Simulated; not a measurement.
# AsSc, PBE: a self-consistent calculation at fixed positions

Program: an electronic-structure code (development build), plane waves with its own PAW datasets. The cell is a known structure type with other elements put in, at an estimated volume. It was generated, and needn't be a real material.

## Input

Lengths are in Å, energies in eV and positions fractional. Keys for the starting density, mixing and convergence are left out.

```yaml
crystal:
  lattice:
    - [0.0, 2.750989, 2.750989]
    - [2.750989, 0.0, 2.750989]
    - [2.750989, 2.750989, 0.0]
  atoms:
    - { symbol: As, position: [0.5, 0.5, 0.5] }
    - { symbol: Sc, position: [0.0, 0.0, 0.0] }
kpoints:
  mp_grid: { grid: [6, 6, 6], shift: [0.0, 0.0, 0.0] }
magnetization:
  spin_polarized: false
scf:
  occupations: { method: fermi_dirac, width: 0.0584 }
  lower_state_search: "off"
hamiltonian:
  pseudopotentials: { kind: paw }
  xc: pbe
basis:
  ecutwfc: 420
```

## Result

- Free energy: -6994.7042 eV per cell, -3497.3521 eV per atom (its zero depends on the PAW datasets)
- Energy extrapolated to zero smearing: -6994.7013 eV per cell
- Valence electrons: 26
- k-points at the start of the run: 16
- Spin: not polarised

Electrons near each atom are the smooth valence density's integral over a sphere (radii in Å: As 1.40, Sc 1.40). The spheres may overlap, only waves up to 11 Å⁻¹ are summed, and the values aren't ionic charges.

| Atom | Electrons |
|---|---|
| As 1 | 14.27 |
| Sc 2 | 9.52 |

Long-wave Fourier components of the smooth valence density, as its integral over the cell times exp(-iG·r), in electrons:

| h k l | d, Å | Re | Im |
|---|---|---|---|
| 0 0 1 | 3.177 | -3.91 | 0.00 |
| 0 1 0 | 3.177 | -3.91 | 0.00 |
| 1 0 0 | 3.177 | -3.91 | 0.00 |
| 1 1 1 | 3.177 | -3.91 | 0.00 |
| 0 1 1 | 2.751 | 15.3 | 0.00 |
| 1 0 1 | 2.751 | 15.3 | 0.00 |
| 1 1 0 | 2.751 | 15.3 | 0.00 |
| 1 2 1 | 1.945 | 10.8 | 0.00 |
| 2 1 1 | 1.945 | 10.8 | 0.00 |
| 0 1 -1 | 1.945 | 10.8 | 0.00 |
| 1 0 -1 | 1.945 | 10.8 | 0.00 |
| 1 1 2 | 1.945 | 10.8 | 0.00 |
| 1 -1 0 | 1.945 | 10.8 | 0.00 |
| 0 1 2 | 1.659 | -2.72 | 0.00 |

This state isn't known to be the ground state.
